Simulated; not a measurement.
# Fe2S4Li2, r2SCAN +U: a self-consistent calculation at fixed positions

Program: an electronic-structure code (development build), plane waves with its own PAW datasets. The cell is a known structure type with other elements put in, at an estimated volume. It was generated, and needn't be a real material.

## Input

Lengths are in Å, energies in eV and positions fractional. Keys for the starting density, mixing and convergence are left out.

```yaml
crystal:
  lattice:
    - [1.74224445, 3.01765254, 6.06962569]
    - [-1.74224445, 3.01765254, 0.0]
    - [1.74224445, 3.01765254, -6.06962569]
  atoms:
    - { symbol: Fe, position: [0.0, 0.0, 0.0] }
    - { symbol: Fe, position: [0.5, 0.0, 0.5] }
    - { symbol: S, position: [0.279, 0.3334, 0.0543] }
    - { symbol: S, position: [0.779, 0.3334, 0.5543] }
    - { symbol: S, position: [0.221, 0.6666, 0.4457] }
    - { symbol: S, position: [0.721, 0.6666, 0.9457] }
    - { symbol: Li, position: [0.25, 0.0, 0.75] }
    - { symbol: Li, position: [0.75, 0.0, 0.25] }
kpoints:
  mp_grid: { grid: [4, 6, 4], shift: [0.5, 0.0, 0.5] }
magnetization:
  spin_polarized: true
scf:
  occupations: { method: cold, width: 0.0396 }
hamiltonian:
  pseudopotentials: { kind: paw }
  xc: r2scan
  hubbard:
    projectors: all-electron-ortho-atomic
    sites: [{ species: Fe, l: d, u: 6.24, j: 0.93 }]
total_charge: 1
basis:
  ecutwfc: 500
```

## Result

- Free energy: -13015.5984 eV per cell, -1626.9498 eV per atom (its zero depends on the PAW datasets)
- Energy extrapolated to zero smearing: -13015.5983 eV per cell
- Valence electrons: 61
- k-points at the start of the run: 48
- Spin: collinear
- Total spin moment of the cell: about 9.2 μB

Electrons near each atom are the smooth valence density's integral over a sphere (radii in Å: Fe 1.40, S 1.32, Li 1.40). The spheres may overlap, only waves up to 11 Å⁻¹ are summed, and the values aren't ionic charges. The spin moments are the program's own, from other spheres that don't overlap.

| Atom | Electrons | Spin moment, μB |
|---|---|---|
| Fe 1 | 15.21 | 3.90 |
| Fe 2 | 15.21 | 3.90 |
| S 3 | 5.35 | 0.17 |
| S 4 | 5.35 | 0.17 |
| S 5 | 5.35 | 0.17 |
| S 6 | 5.35 | 0.17 |
| Li 7 | 2.65 | 0.02 |
| Li 8 | 2.65 | 0.02 |

Long-wave Fourier components of the smooth valence density, as its integral over the cell times exp(-iG·r), in electrons:

| h k l | d, Å | Re | Im |
|---|---|---|---|
| 1 0 -1 | 6.070 | 26.8 | 0.00 |
| 2 0 -2 | 3.035 | 16.1 | 0.00 |
| 0 1 0 | 3.018 | 20.8 | 0.00 |
| 1 0 1 | 3.018 | 20.8 | 0.00 |
| 1 1 1 | 3.018 | 20.8 | 0.00 |
| 0 0 2 | 2.702 | 24.2 | 0.00 |
| 1 1 -1 | 2.702 | 9.51 | 0.00 |
| 1 -1 -1 | 2.702 | 24.2 | 0.00 |
| 2 0 0 | 2.702 | 9.52 | 0.00 |
| 0 1 2 | 2.702 | 9.53 | 0.00 |
| 2 1 0 | 2.702 | 24.2 | 0.00 |
| 3 0 -1 | 2.140 | 21.5 | 0.00 |
| 1 0 -3 | 2.140 | 24.0 | 0.00 |
| 2 1 -2 | 2.140 | 21.5 | 0.00 |

This state isn't known to be the ground state.
